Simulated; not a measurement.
# Cd5Tm2, r2SCAN: a self-consistent calculation at fixed positions

Program: an electronic-structure code (development build), plane waves with its own PAW datasets. The cell is a crystal's, with a point defect. It was generated, and needn't be a real material.

## Input

Lengths are in Å, energies in eV and positions fractional. Keys for the starting density, mixing and convergence are left out.

```yaml
crystal:
  lattice:
    - [3.63333, 5.421682, 0.000584]
    - [3.641426, -5.427098, -0.00031]
    - [-0.000185, -0.000404, -4.906141]
  atoms:
    - { symbol: Cd, position: [0.18351, 0.853578, 0.2377] }
    - { symbol: Cd, position: [0.233839, 0.137567, 0.726013] }
    - { symbol: Cd, position: [0.64894, 0.915188, 0.289908] }
    - { symbol: Cd, position: [0.1167, 0.320123, 0.290538] }
    - { symbol: Cd, position: [0.936546, 0.715378, 0.808208] }
    - { symbol: Tm, position: [0.366885, 0.615475, 0.769409] }
    - { symbol: Tm, position: [0.595048, 0.365019, 0.25925] }
kpoints:
  mp_grid: { grid: [3, 3, 4], shift: [0.5, 0.5, 0.5] }
magnetization:
  spin_polarized: false
scf:
  occupations: { method: fermi_dirac, width: 0.0263 }
  lower_state_search: standard
hamiltonian:
  pseudopotentials: { kind: paw }
  xc: r2scan
basis:
  ecutwfc: 500
```

## Result

- Free energy: -67184.7821 eV per cell, -9597.8260 eV per atom (its zero depends on the PAW datasets)
- Energy extrapolated to zero smearing: -67184.7303 eV per cell
- Valence electrons: 146
- k-points at the start of the run: 18
- Spin: not polarised

Electrons near each atom are the smooth valence density's integral over a sphere (radii in Å: Cd 1.40, Tm 1.40). The spheres may overlap, only waves up to 11 Å⁻¹ are summed, and the values aren't ionic charges.

| Atom | Electrons |
|---|---|
| Cd 1 | 18.82 |
| Cd 2 | 18.88 |
| Cd 3 | 18.73 |
| Cd 4 | 18.82 |
| Cd 5 | 18.83 |
| Tm 6 | 20.85 |
| Tm 7 | 20.79 |

Long-wave Fourier components of the smooth valence density, as its integral over the cell times exp(-iG·r), in electrons:

| h k l | d, Å | Re | Im |
|---|---|---|---|
| 0 1 0 | 6.046 | -2.46 | 9.21 |
| 1 0 0 | 6.038 | -2.34 | -28.5 |
| 1 -1 0 | 5.424 | 15.1 | -8.12 |
| 0 0 1 | 4.906 | -2.43 | -17.2 |
| 0 1 1 | 3.810 | -25.5 | 1.37 |
| 0 1 -1 | 3.810 | 16.4 | 22.4 |
| 1 0 -1 | 3.808 | -16.3 | -8.53 |
| 1 0 1 | 3.807 | 24.6 | 9.93 |
| 1 -1 -1 | 3.639 | -5.54 | -26.6 |
| 1 -1 1 | 3.638 | 0.96 | 8.00 |
| 1 1 0 | 3.637 | 1.84 | 4.31 |
| 1 -2 0 | 3.240 | -1.08 | 12.8 |
| 2 -1 0 | 3.236 | 7.87 | -21.7 |
| 0 2 0 | 3.023 | -20.2 | 16.2 |

This state isn't known to be the ground state.
